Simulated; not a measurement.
# Ti2Cs4Cl11, a composed functional: a self-consistent calculation at fixed positions

Program: an electronic-structure code (development build), plane waves with its own PAW datasets. The cell is a crystal's, with a point defect. It was generated, and needn't be a real material.

## Input

Lengths are in Å, energies in eV and positions fractional. Keys for the starting density, mixing and convergence are left out.

```yaml
crystal:
  lattice:
    - [-5.338064, 10.133454, 4.839838]
    - [5.010315, -0.20692, 4.925929]
    - [4.797407, 4.793404, 0.005988]
  atoms:
    - { symbol: Ti, position: [0.002224, 0.991855, 0.017182], spin: 1.0 }
    - { symbol: Ti, position: [0.498156, 0.506763, 0.988362], spin: 1.0 }
    - { symbol: Cs, position: [0.12657, 0.40167, 0.20109] }
    - { symbol: Cs, position: [0.625495, 0.829885, 0.291263] }
    - { symbol: Cs, position: [0.371412, 0.111428, 0.716034] }
    - { symbol: Cs, position: [0.894248, 0.627427, 0.713548] }
    - { symbol: Cl, position: [0.379018, 0.61237, 0.240096] }
    - { symbol: Cl, position: [0.124587, 0.903242, 0.208186] }
    - { symbol: Cl, position: [0.620278, 0.392412, 0.225541] }
    - { symbol: Cl, position: [0.127914, 0.875814, 0.749438] }
    - { symbol: Cl, position: [0.611094, 0.424381, 0.730275] }
    - { symbol: Cl, position: [0.385431, 0.649462, 0.742921] }
    - { symbol: Cl, position: [0.867948, 0.115139, 0.765674] }
    - { symbol: Cl, position: [0.109954, 0.372461, 0.783355] }
    - { symbol: Cl, position: [0.623324, 0.841556, 0.771987] }
    - { symbol: Cl, position: [0.383381, 0.186452, 0.19894] }
    - { symbol: Cl, position: [0.882711, 0.670414, 0.201074] }
kpoints:
  mp_grid: { grid: [2, 3, 3], shift: [0.5, 0.0, 0.5] }
magnetization:
  spin_polarized: true
scf:
  occupations: { method: fermi_dirac }
hamiltonian:
  pseudopotentials: { kind: paw }
  xc: { exchange: { rpbe: 0.7, b88: 0.3 }, correlation: pbesol }
basis:
  ecutwfc: 420
```

## Result

- Free energy: -39772.1829 eV per cell, -2339.5402 eV per atom (its zero depends on the PAW datasets)
- Energy extrapolated to zero smearing: -39772.1167 eV per cell
- Valence electrons: 137
- k-points at the start of the run: 9
- Spin: collinear
- Total spin moment of the cell: about 0.9 μB

Electrons near each atom are the smooth valence density's integral over a sphere (radii in Å: Ti 1.40, Cs 1.40, Cl 1.28). The spheres may overlap, only waves up to 11 Å⁻¹ are summed, and the values aren't ionic charges. The spin moments are the program's own, from other spheres that don't overlap.

| Atom | Electrons | Spin moment, μB |
|---|---|---|
| Ti 1 | 11.10 | 0.67 |
| Ti 2 | 11.39 | 0.01 |
| Cs 3 | 6.73 | 0.00 |
| Cs 4 | 6.75 | 0.00 |
| Cs 5 | 6.73 | 0.00 |
| Cs 6 | 6.72 | 0.00 |
| Cl 7 | 6.27 | 0.00 |
| Cl 8 | 6.33 | 0.00 |
| Cl 9 | 6.26 | 0.00 |
| Cl 10 | 6.23 | -0.01 |
| Cl 11 | 6.32 | 0.00 |
| Cl 12 | 6.29 | 0.00 |
| Cl 13 | 6.22 | 0.00 |
| Cl 14 | 6.28 | -0.01 |
| Cl 15 | 6.30 | 0.00 |
| Cl 16 | 6.34 | 0.00 |
| Cl 17 | 6.33 | -0.01 |

Long-wave Fourier components of the smooth valence density, as its integral over the cell times exp(-iG·r), in electrons:

| h k l | d, Å | Re | Im |
|---|---|---|---|
| 1 0 0 | 11.657 | -4.97 | -5.55 |
| 0 1 0 | 5.994 | -7.64 | 9.75 |
| 1 -1 0 | 5.896 | 28.2 | -5.36 |
| 0 1 1 | 5.883 | 0.21 | 2.97 |
| 1 0 1 | 5.875 | 0.16 | -0.61 |
| 2 0 0 | 5.828 | 25.4 | -6.28 |
| 1 1 1 | 5.582 | 25.5 | 5.95 |
| 0 0 1 | 5.572 | 25.2 | 6.58 |
| 1 -1 -1 | 4.975 | 24.2 | 5.25 |
| 2 0 1 | 4.971 | 12.6 | -0.94 |
| 1 1 0 | 4.901 | 13.5 | -1.07 |
| 2 -1 0 | 4.745 | -3.00 | -2.21 |
| 2 1 1 | 4.471 | -7.53 | 0.05 |
| 1 0 -1 | 4.465 | 6.67 | -5.54 |

This state isn't known to be the ground state.
